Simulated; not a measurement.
# ITmO4Bi2Li, PBE: a self-consistent calculation at fixed positions

Program: an electronic-structure code (development build), plane waves with its own PAW datasets. The cell is a crystal's, with a point defect. It was generated, and needn't be a real material.

## Input

Lengths are in Å, energies in eV and positions fractional. Keys for the starting density, mixing and convergence are left out.

```yaml
crystal:
  lattice:
    - [4.078948, -0.018712, 0.045734]
    - [-0.018712, 3.91043, 0.09843]
    - [0.112522, 0.242172, 9.851664]
  atoms:
    - { symbol: I, position: [0.953694, 0.997404, 0.510967] }
    - { symbol: Tm, position: [0.969473, 0.986792, 0.010224] }
    - { symbol: O, position: [0.48697, 0.988878, 0.868985] }
    - { symbol: O, position: [0.972937, 0.576052, 0.873055] }
    - { symbol: O, position: [0.471189, 0.016659, 0.120326] }
    - { symbol: O, position: [0.021707, 0.516947, 0.147004] }
    - { symbol: Bi, position: [0.500367, 0.514112, 0.73308] }
    - { symbol: Bi, position: [0.508012, 0.466833, 0.250994] }
    - { symbol: Li, position: [0.601692, 0.441989, 0.508729] }
kpoints:
  mp_grid: { grid: [5, 5, 2], shift: [0.5, 0.5, 0.5] }
magnetization:
  spin_polarized: false
scf:
  occupations: { method: fermi_dirac }
  lower_state_search: "off"
hamiltonian:
  pseudopotentials: { kind: paw }
  xc: pbe
basis:
  ecutwfc: 420
```

## Result

- Free energy: -47692.8202 eV per cell, -5299.2022 eV per atom (its zero depends on the PAW datasets)
- Energy extrapolated to zero smearing: -47692.5869 eV per cell
- Valence electrons: 97
- k-points at the start of the run: 25
- Spin: not polarised

Electrons near each atom are the smooth valence density's integral over a sphere (radii in Å: I 1.40, Tm 1.40, O 0.95, Bi 1.40, Li 1.40). The spheres may overlap, only waves up to 11 Å⁻¹ are summed, and the values aren't ionic charges.

| Atom | Electrons |
|---|---|
| I 1 | 15.21 |
| Tm 2 | 20.97 |
| O 3 | 5.54 |
| O 4 | 5.57 |
| O 5 | 5.62 |
| O 6 | 5.64 |
| Bi 7 | 12.67 |
| Bi 8 | 12.76 |
| Li 9 | 3.59 |

Long-wave Fourier components of the smooth valence density, as its integral over the cell times exp(-iG·r), in electrons:

| h k l | d, Å | Re | Im |
|---|---|---|---|
| 0 0 1 | 9.841 | 17.5 | -0.40 |
| 0 0 2 | 4.920 | 11.0 | -6.62 |
| 1 0 0 | 4.078 | 7.90 | 7.76 |
| 0 1 0 | 3.907 | 9.20 | 2.46 |
| 1 0 1 | 3.798 | 7.09 | -3.22 |
| 1 0 -1 | 3.737 | 9.30 | -1.06 |
| 0 1 1 | 3.695 | 5.11 | 4.25 |
| 0 1 -1 | 3.570 | 14.0 | 3.15 |
| 0 0 3 | 3.280 | -8.13 | 0.66 |
| 1 0 2 | 3.176 | 38.5 | 5.47 |
| 0 1 2 | 3.137 | 39.7 | 0.15 |
| 1 0 -2 | 3.105 | 39.6 | 8.40 |
| 0 1 -2 | 2.988 | 42.3 | 2.78 |
| 1 -1 0 | 2.836 | 23.6 | -2.32 |

This state isn't known to be the ground state.
